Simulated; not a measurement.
# Nd4Au4, r2SCAN +U: a self-consistent calculation at fixed positions

Program: an electronic-structure code (development build), plane waves with its own PAW datasets. The cell is a known structure type with other elements put in, at an estimated volume. It was generated, and needn't be a real material.

## Input

Lengths are in Å, energies in eV and positions fractional. Keys for the starting density, mixing and convergence are left out.

```yaml
crystal:
  lattice:
    - [5.65768617, 0.0, 0.0]
    - [0.0, 5.65768617, 0.0]
    - [0.0, 0.0, 8.00209565]
  atoms:
    - { symbol: Nd, position: [0.974, 0.033, 0.25], spin: 3.0 }
    - { symbol: Nd, position: [0.026, 0.967, 0.75], spin: 3.0 }
    - { symbol: Nd, position: [0.474, 0.467, 0.75], spin: 3.0 }
    - { symbol: Nd, position: [0.526, 0.533, 0.25], spin: 3.0 }
    - { symbol: Au, position: [0.5, 0.0, 0.0] }
    - { symbol: Au, position: [0.5, 0.0, 0.5] }
    - { symbol: Au, position: [0.0, 0.5, 0.0] }
    - { symbol: Au, position: [0.0, 0.5, 0.5] }
kpoints:
  mp_grid: { grid: [3, 3, 3], shift: [0.0, 0.0, 0.0] }
magnetization:
  spin_polarized: true
scf:
  occupations: { method: fermi_dirac }
hamiltonian:
  pseudopotentials: { kind: paw }
  xc: r2scan
  hubbard:
    projectors: all-electron-ortho-atomic
    sites: [{ species: Nd, l: f, u_eff: 7.12 }]
basis:
  ecutwfc: 500
```

## Result

- Free energy: -82038.5056 eV per cell, -10254.8132 eV per atom (its zero depends on the PAW datasets)
- Energy extrapolated to zero smearing: -82038.4076 eV per cell
- Valence electrons: 132
- k-points at the start of the run: 14 (the crystal's symmetry wasn't imposed)
- Spin: collinear
- Total spin moment of the cell: about 17.9 μB

Electrons near each atom are the smooth valence density's integral over a sphere (radii in Å: Nd 1.40, Au 1.40). The spheres may overlap, only waves up to 11 Å⁻¹ are summed, and the values aren't ionic charges. The spin moments are the program's own, from other spheres that don't overlap.

| Atom | Electrons | Spin moment, μB |
|---|---|---|
| Nd 1 | 11.64 | 4.03 |
| Nd 2 | 11.64 | 4.03 |
| Nd 3 | 11.64 | 4.03 |
| Nd 4 | 11.64 | 4.03 |
| Au 5 | 17.79 | 0.06 |
| Au 6 | 17.79 | 0.06 |
| Au 7 | 17.79 | 0.06 |
| Au 8 | 17.79 | 0.06 |

Long-wave Fourier components of the smooth valence density, as its integral over the cell times exp(-iG·r), in electrons:

| h k l | d, Å | Re | Im |
|---|---|---|---|
| 1 0 1 | 4.620 | 6.37 | 0.00 |
| 1 0 -1 | 4.620 | -6.37 | 0.00 |
| 0 0 2 | 4.001 | 22.2 | 0.00 |
| 1 1 0 | 4.001 | -23.4 | 0.00 |
| 1 -1 0 | 4.001 | -23.4 | 0.00 |
| 1 1 1 | 3.578 | -6.57 | 0.00 |
| 1 1 -1 | 3.578 | 6.57 | 0.00 |
| 1 -1 1 | 3.578 | 6.57 | 0.00 |
| 1 -1 -1 | 3.578 | -6.57 | 0.00 |
| 1 1 2 | 2.829 | -68.9 | 0.00 |
| 1 1 -2 | 2.829 | -68.9 | 0.00 |
| 1 -1 2 | 2.829 | -68.9 | 0.00 |
| 1 -1 -2 | 2.829 | -68.9 | 0.00 |
| 0 2 0 | 2.829 | 67.6 | 0.00 |

This state isn't known to be the ground state. An open f shell has many self-consistent states, and a run often ends in a higher one.
